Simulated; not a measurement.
# Si2O6Na4, r2SCAN: a self-consistent calculation at fixed positions

Program: an electronic-structure code (development build), plane waves with its own PAW datasets. The cell is strained, with displaced atoms. It was generated, and needn't be a real material. It carries a charge of +1 e.

## Input

Lengths are in Å, energies in eV and positions fractional. Keys for the starting density, mixing and convergence are left out.

```yaml
crystal:
  lattice:
    - [-0.090616, 6.293743, 0.011924]
    - [5.106361, -3.22537, -0.032449]
    - [0.02443, -0.009527, -4.811543]
  atoms:
    - { symbol: Si, position: [0.160747, 0.006685, 0.43181] }
    - { symbol: Si, position: [0.84271, 0.992074, 0.947391] }
    - { symbol: O, position: [0.429815, 0.272965, 0.52362] }
    - { symbol: O, position: [0.574286, 0.726409, 0.008387] }
    - { symbol: O, position: [0.154796, 0.724938, 0.481121] }
    - { symbol: O, position: [0.827046, 0.243158, 0.976902] }
    - { symbol: Na, position: [0.490611, 0.308071, 0.01304] }
    - { symbol: Na, position: [0.498898, 0.704227, 0.496761] }
    - { symbol: Na, position: [0.151531, 0.652098, 0.984498] }
    - { symbol: Na, position: [0.817846, 0.330307, 0.499979] }
    - { symbol: O, position: [0.080862, 0.012118, 0.122203] }
    - { symbol: O, position: [0.898314, 0.995259, 0.611955] }
kpoints:
  mp_grid: { grid: [4, 4, 4], shift: [0.5, 0.0, 0.5] }
magnetization:
  spin_polarized: false
scf:
  occupations: { method: gaussian, width: 0.0584 }
  lower_state_search: "off"
hamiltonian:
  pseudopotentials: { kind: paw }
  xc: r2scan
total_charge: 1
basis:
  ecutwfc: 500
```

## Result

- Free energy: -10661.0597 eV per cell, -888.4216 eV per atom (its zero depends on the PAW datasets)
- Energy extrapolated to zero smearing: -10661.0474 eV per cell
- Valence electrons: 79
- k-points at the start of the run: 32
- Spin: not polarised

Electrons near each atom are the smooth valence density's integral over a sphere (radii in Å: Si 1.40, O 0.95, Na 1.40). The spheres may overlap, only waves up to 11 Å⁻¹ are summed, and the values aren't ionic charges.

| Atom | Electrons |
|---|---|
| Si 1 | 6.45 |
| Si 2 | 7.36 |
| O 3 | 5.74 |
| O 4 | 5.77 |
| O 5 | 5.72 |
| O 6 | 5.80 |
| Na 7 | 8.43 |
| Na 8 | 8.45 |
| Na 9 | 8.37 |
| Na 10 | 8.45 |
| O 11 | 6.02 |
| O 12 | 5.87 |

Long-wave Fourier components of the smooth valence density, as the integral over the cell of the density times exp(-iG·r), in electrons:

| h k l | d, Å | Re | Im |
|---|---|---|---|
| 1 -1 0 | 5.416 | -1.55 | 0.93 |
| 1 0 0 | 5.273 | -0.43 | 1.31 |
| 0 1 0 | 5.059 | -0.08 | -0.58 |
| 0 0 1 | 4.811 | -0.22 | 0.20 |
| 1 -1 -1 | 3.612 | 5.87 | -0.06 |
| 1 -1 1 | 3.582 | -2.77 | -2.87 |
| 1 0 1 | 3.558 | -3.77 | -1.45 |
| 1 0 -1 | 3.550 | 5.48 | -1.82 |
| 0 1 1 | 3.504 | 0.61 | -2.15 |
| 0 1 -1 | 3.469 | -1.30 | -1.34 |
| 2 -1 0 | 3.146 | -24.2 | -0.61 |
| 1 -2 0 | 3.010 | 30.1 | 2.35 |
| 1 1 0 | 2.936 | 22.8 | 2.41 |
| 2 -2 0 | 2.708 | 8.61 | 0.07 |

This state isn't known to be the ground state.
